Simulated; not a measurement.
# ClZr2Sb3, PBE: a self-consistent calculation at fixed positions

Program: an electronic-structure code (development build), plane waves with its own PAW datasets. The cell is a known structure type with other elements put in, then strained and with its atoms displaced. It was generated, and needn't be a real material.

## Input

Lengths are in Å, energies in eV and positions fractional. Keys for the starting density, mixing and convergence are left out.

```yaml
crystal:
  lattice:
    - [4.109152, 0.017514, -0.072133]
    - [0.017514, 4.020564, 0.062052]
    - [-0.15921, 0.136958, 9.013047]
  atoms:
    - { symbol: Cl, position: [0.06902, 0.008067, 0.011064] }
    - { symbol: Zr, position: [0.981578, 0.452902, 0.756193] }
    - { symbol: Zr, position: [0.482952, 0.951421, 0.242174] }
    - { symbol: Sb, position: [0.548604, 0.539937, 0.980148] }
    - { symbol: Sb, position: [0.064144, 0.535503, 0.356997] }
    - { symbol: Sb, position: [0.484606, 0.989683, 0.642905] }
kpoints:
  mp_grid: { grid: [5, 5, 2], shift: [0.0, 0.5, 0.5] }
magnetization:
  spin_polarized: false
scf:
  occupations: { method: cold, width: 0.216 }
  lower_state_search: "off"
hamiltonian:
  pseudopotentials: { kind: paw }
  xc: pbe
basis:
  ecutwfc: 420
```

## Result

- Free energy: -28901.9614 eV per cell, -4816.9936 eV per atom (its zero depends on the PAW datasets)
- Energy extrapolated to zero smearing: -28901.9621 eV per cell
- Valence electrons: 76
- k-points at the start of the run: 25
- Spin: not polarised

Electrons near each atom are the smooth valence density's integral over a sphere (radii in Å: Cl 1.28, Zr 1.40, Sb 1.40). The spheres may overlap, only waves up to 11 Å⁻¹ are summed, and the values aren't ionic charges.

| Atom | Electrons |
|---|---|
| Cl 1 | 6.28 |
| Zr 2 | 9.96 |
| Zr 3 | 9.99 |
| Sb 4 | 13.22 |
| Sb 5 | 13.20 |
| Sb 6 | 13.12 |

Long-wave Fourier components of the smooth valence density, as its integral over the cell times exp(-iG·r), in electrons:

| h k l | d, Å | Re | Im |
|---|---|---|---|
| 0 0 1 | 9.006 | 3.79 | 1.29 |
| 0 0 2 | 4.503 | -5.76 | 1.98 |
| 1 0 0 | 4.107 | -7.01 | -4.05 |
| 0 1 0 | 4.019 | -5.76 | 5.68 |
| 1 0 -1 | 3.788 | -0.79 | 7.11 |
| 0 1 1 | 3.713 | -0.41 | 1.16 |
| 1 0 1 | 3.688 | -10.0 | 1.71 |
| 0 1 -1 | 3.629 | -10.9 | -0.21 |
| 1 0 -2 | 3.089 | -6.59 | -13.3 |
| 0 1 2 | 3.045 | -6.57 | -19.7 |
| 0 0 3 | 3.002 | 26.1 | 2.51 |
| 1 0 2 | 2.982 | -3.28 | 17.2 |
| 0 1 -2 | 2.954 | -3.26 | 21.8 |
| 1 1 0 | 2.886 | -15.3 | -6.99 |

This state isn't known to be the ground state.
